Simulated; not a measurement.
# O8Ag2La2Ti2, r2SCAN: a self-consistent calculation at fixed positions

Program: an electronic-structure code (development build), plane waves with its own PAW datasets. The cell is a slab in vacuum. It was generated, and needn't be a real material.

## Input

Lengths are in Å, energies in eV and positions fractional. Keys for the starting density, mixing and convergence are left out.

```yaml
crystal:
  lattice:
    - [13.187365, 0.0, 0.0]
    - [0.149952, 5.110574, 0.0]
    - [0.0, 0.0, 18.29951568]
  atoms:
    - { symbol: O, position: [0.242429, 0.882176, 0.46525353] }
    - { symbol: O, position: [0.243577, 0.380906, 0.46449317] }
    - { symbol: O, position: [0.758705, 0.372859, 0.4657323] }
    - { symbol: O, position: [0.758071, 0.883679, 0.46541014] }
    - { symbol: Ag, position: [0.580299, 0.617812, 0.53550683] }
    - { symbol: Ag, position: [0.41251, 0.124824, 0.52926653] }
    - { symbol: La, position: [0.890287, 0.637236, 0.53334748] }
    - { symbol: La, position: [0.109273, 0.121052, 0.53003419] }
    - { symbol: Ti, position: [0.27505, 0.640575, 0.53518873] }
    - { symbol: Ti, position: [0.724684, 0.145665, 0.53060304] }
    - { symbol: O, position: [0.07488, 0.61561, 0.53068257] }
    - { symbol: O, position: [0.928781, 0.121602, 0.53241346] }
    - { symbol: O, position: [0.403642, 0.625464, 0.53284355] }
    - { symbol: O, position: [0.594024, 0.133612, 0.53356739] }
kpoints:
  mp_grid: { grid: [2, 4, 1], shift: [0.5, 0.0, 0.0] }
magnetization:
  spin_polarized: false
scf:
  occupations: { method: fermi_dirac }
  lower_state_search: "off"
hamiltonian:
  pseudopotentials: { kind: paw }
  xc: r2scan
efield:
  axis: 3
  dipole_correction: true
basis:
  ecutwfc: 500
```

## Result

- Free energy: -37297.1264 eV per cell, -2664.0805 eV per atom (its zero depends on the PAW datasets)
- Energy extrapolated to zero smearing: -37297.0755 eV per cell
- Valence electrons: 132
- k-points at the start of the run: 4
- Spin: not polarised

Electrons near each atom are the smooth valence density's integral over a sphere (radii in Å: O 0.95, Ag 1.40, La 1.40, Ti 1.40). The spheres may overlap, only waves up to 11 Å⁻¹ are summed, and the values aren't ionic charges.

| Atom | Electrons |
|---|---|
| O 1 | 5.60 |
| O 2 | 5.53 |
| O 3 | 5.65 |
| O 4 | 5.59 |
| Ag 5 | 17.78 |
| Ag 6 | 17.77 |
| La 7 | 8.13 |
| La 8 | 8.16 |
| Ti 9 | 12.21 |
| Ti 10 | 12.53 |
| O 11 | 5.58 |
| O 12 | 5.59 |
| O 13 | 5.71 |
| O 14 | 5.68 |

Long-wave Fourier components of the smooth valence density, as its integral over the cell times exp(-iG·r), in electrons:

| h k l | d, Å | Re | Im |
|---|---|---|---|
| 0 0 1 | 18.299 | -127 | 15.8 |
| 1 0 0 | 13.182 | -18.0 | -0.90 |
| 1 0 1 | 10.696 | 17.5 | -3.44 |
| 1 0 -1 | 10.696 | 17.7 | 5.24 |
| 0 0 2 | 9.150 | 114 | -29.5 |
| 1 0 2 | 7.516 | -16.2 | 7.49 |
| 1 0 -2 | 7.516 | -16.4 | -9.27 |
| 2 0 0 | 6.591 | -11.3 | 0.80 |
| 2 0 1 | 6.201 | 11.1 | 6.93 |
| 2 0 -1 | 6.201 | 10.7 | -8.62 |
| 0 0 3 | 6.100 | -95.1 | 39.6 |
| 1 0 3 | 5.536 | 14.0 | -11.0 |
| 1 0 -3 | 5.536 | 14.2 | 12.7 |
| 2 0 2 | 5.348 | -10.2 | -13.7 |

This state isn't known to be the ground state.
